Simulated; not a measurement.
# SrPdSi3, r2SCAN: a self-consistent calculation at fixed positions

Program: an electronic-structure code (development build), plane waves with its own PAW datasets. The cell is a known structure type with other elements put in, then strained and with its atoms displaced. It was generated, and needn't be a real material.

## Input

Lengths are in Å, energies in eV and positions fractional. Keys for the starting density, mixing and convergence are left out.

```yaml
crystal:
  lattice:
    - [-0.058528, 4.248665, 0.025331]
    - [4.101873, -0.058528, 0.003927]
    - [2.017069, 2.065375, -5.000169]
  atoms:
    - { symbol: Sr, position: [0.948178, 0.956627, 0.035563] }
    - { symbol: Pd, position: [0.643797, 0.690171, 0.712127] }
    - { symbol: Si, position: [0.745417, 0.261231, 0.504614] }
    - { symbol: Si, position: [0.247441, 0.776712, 0.522999] }
    - { symbol: Si, position: [0.46269, 0.412795, 0.122845] }
kpoints:
  mp_grid: { grid: [5, 5, 4], shift: [0.0, 0.5, 0.0] }
magnetization:
  spin_polarized: false
scf:
  occupations: { method: fermi_dirac, width: 0.0813 }
  lower_state_search: "off"
hamiltonian:
  pseudopotentials: { kind: paw }
  xc: r2scan
basis:
  ecutwfc: 500
```

## Result

- Free energy: -12458.5191 eV per cell, -2491.7038 eV per atom (its zero depends on the PAW datasets)
- Energy extrapolated to zero smearing: -12458.5056 eV per cell
- Valence electrons: 40
- k-points at the start of the run: 51
- Spin: not polarised

Electrons near each atom are the smooth valence density's integral over a sphere (radii in Å: Sr 1.40, Pd 1.40, Si 1.40). The spheres may overlap, only waves up to 11 Å⁻¹ are summed, and the values aren't ionic charges.

| Atom | Electrons |
|---|---|
| Sr 1 | 8.25 |
| Pd 2 | 18.18 |
| Si 3 | 3.60 |
| Si 4 | 3.51 |
| Si 5 | 3.77 |

Long-wave Fourier components of the smooth valence density, as its integral over the cell times exp(-iG·r), in electrons:

| h k l | d, Å | Re | Im |
|---|---|---|---|
| 0 0 1 | 5.014 | 0.31 | 11.8 |
| 1 0 0 | 3.928 | -4.68 | 12.4 |
| 1 0 1 | 3.894 | -3.86 | -9.26 |
| 0 1 0 | 3.799 | -0.67 | 13.3 |
| 0 1 1 | 3.793 | -7.36 | -7.01 |
| 1 -1 0 | 2.992 | 14.6 | 2.94 |
| 1 1 1 | 2.909 | 14.0 | -1.26 |
| 1 0 -1 | 2.642 | 12.3 | 5.81 |
| 1 0 2 | 2.612 | 12.8 | -4.10 |
| 0 1 -1 | 2.594 | 13.3 | 2.59 |
| 0 1 2 | 2.588 | 11.2 | -6.91 |
| 1 -1 -1 | 2.577 | 5.89 | -8.61 |
| 1 -1 1 | 2.562 | -0.04 | 7.62 |
| 1 1 0 | 2.527 | -0.54 | -6.29 |

This state isn't known to be the ground state.
